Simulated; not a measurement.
# Ru4Si4Ce2, PBE: a self-consistent calculation at fixed positions

Program: an electronic-structure code (development build), plane waves with its own PAW datasets. The cell is strained, with displaced atoms. It was generated, and needn't be a real material.

## Input

Lengths are in Å, energies in eV and positions fractional. Keys for the starting density, mixing and convergence are left out.

```yaml
crystal:
  lattice:
    - [-1.990397, 1.961652, 4.547468]
    - [4.136335, -0.054294, 0.089663]
    - [1.881809, 6.129021, -4.698157]
  atoms:
    - { symbol: Ru, position: [0.123034, 0.25441, 0.62433] }
    - { symbol: Ru, position: [0.638128, 0.26119, 0.119766] }
    - { symbol: Ru, position: [0.376241, 0.754664, 0.877067] }
    - { symbol: Ru, position: [0.86016, 0.708024, 0.367262] }
    - { symbol: Si, position: [0.035508, 0.37163, 0.315168] }
    - { symbol: Si, position: [0.56898, 0.393316, 0.799796] }
    - { symbol: Si, position: [0.439014, 0.641426, 0.16953] }
    - { symbol: Si, position: [0.939603, 0.640673, 0.682919] }
    - { symbol: Ce, position: [0.993664, 0.986272, 0.001157] }
    - { symbol: Ce, position: [0.493264, 0.028633, 0.479573] }
kpoints:
  mp_grid: { grid: [4, 5, 3], shift: [0.5, 0.5, 0.5] }
magnetization:
  spin_polarized: false
scf:
  occupations: { method: fermi_dirac }
  lower_state_search: "off"
hamiltonian:
  pseudopotentials: { kind: paw }
  xc: pbe
basis:
  ecutwfc: 420
```

## Result

- Free energy: -39215.7138 eV per cell, -3921.5714 eV per atom (its zero depends on the PAW datasets)
- Energy extrapolated to zero smearing: -39215.5522 eV per cell
- Valence electrons: 104
- k-points at the start of the run: 30
- Spin: not polarised

Electrons near each atom are the smooth valence density's integral over a sphere (radii in Å: Ru 1.40, Si 1.40, Ce 1.40). The spheres may overlap, only waves up to 11 Å⁻¹ are summed, and the values aren't ionic charges.

| Atom | Electrons |
|---|---|
| Ru 1 | 15.65 |
| Ru 2 | 15.77 |
| Ru 3 | 15.68 |
| Ru 4 | 15.82 |
| Si 5 | 4.64 |
| Si 6 | 4.17 |
| Si 7 | 4.36 |
| Si 8 | 4.27 |
| Ce 9 | 9.47 |
| Ce 10 | 9.45 |

Long-wave Fourier components of the smooth valence density, as its integral over the cell times exp(-iG·r), in electrons:

| h k l | d, Å | Re | Im |
|---|---|---|---|
| 0 0 1 | 7.510 | 0.99 | -1.46 |
| 1 0 0 | 4.818 | 0.12 | 2.23 |
| 1 0 -1 | 4.624 | -36.3 | 0.39 |
| 0 1 0 | 3.836 | 3.79 | -0.59 |
| 0 0 2 | 3.755 | 7.61 | 0.99 |
| 1 -1 -1 | 3.713 | 9.60 | -0.16 |
| 1 0 1 | 3.655 | 9.14 | 0.97 |
| 1 -1 0 | 3.606 | -2.07 | -2.69 |
| 0 1 1 | 3.589 | 2.10 | 4.13 |
| 1 0 -2 | 3.412 | -1.03 | 1.72 |
| 0 1 -1 | 3.266 | 1.68 | 0.49 |
| 1 -1 -2 | 3.106 | -2.73 | 2.28 |
| 1 -1 1 | 2.927 | -25.4 | 2.45 |
| 0 1 2 | 2.854 | -24.3 | -1.84 |

This state isn't known to be the ground state.
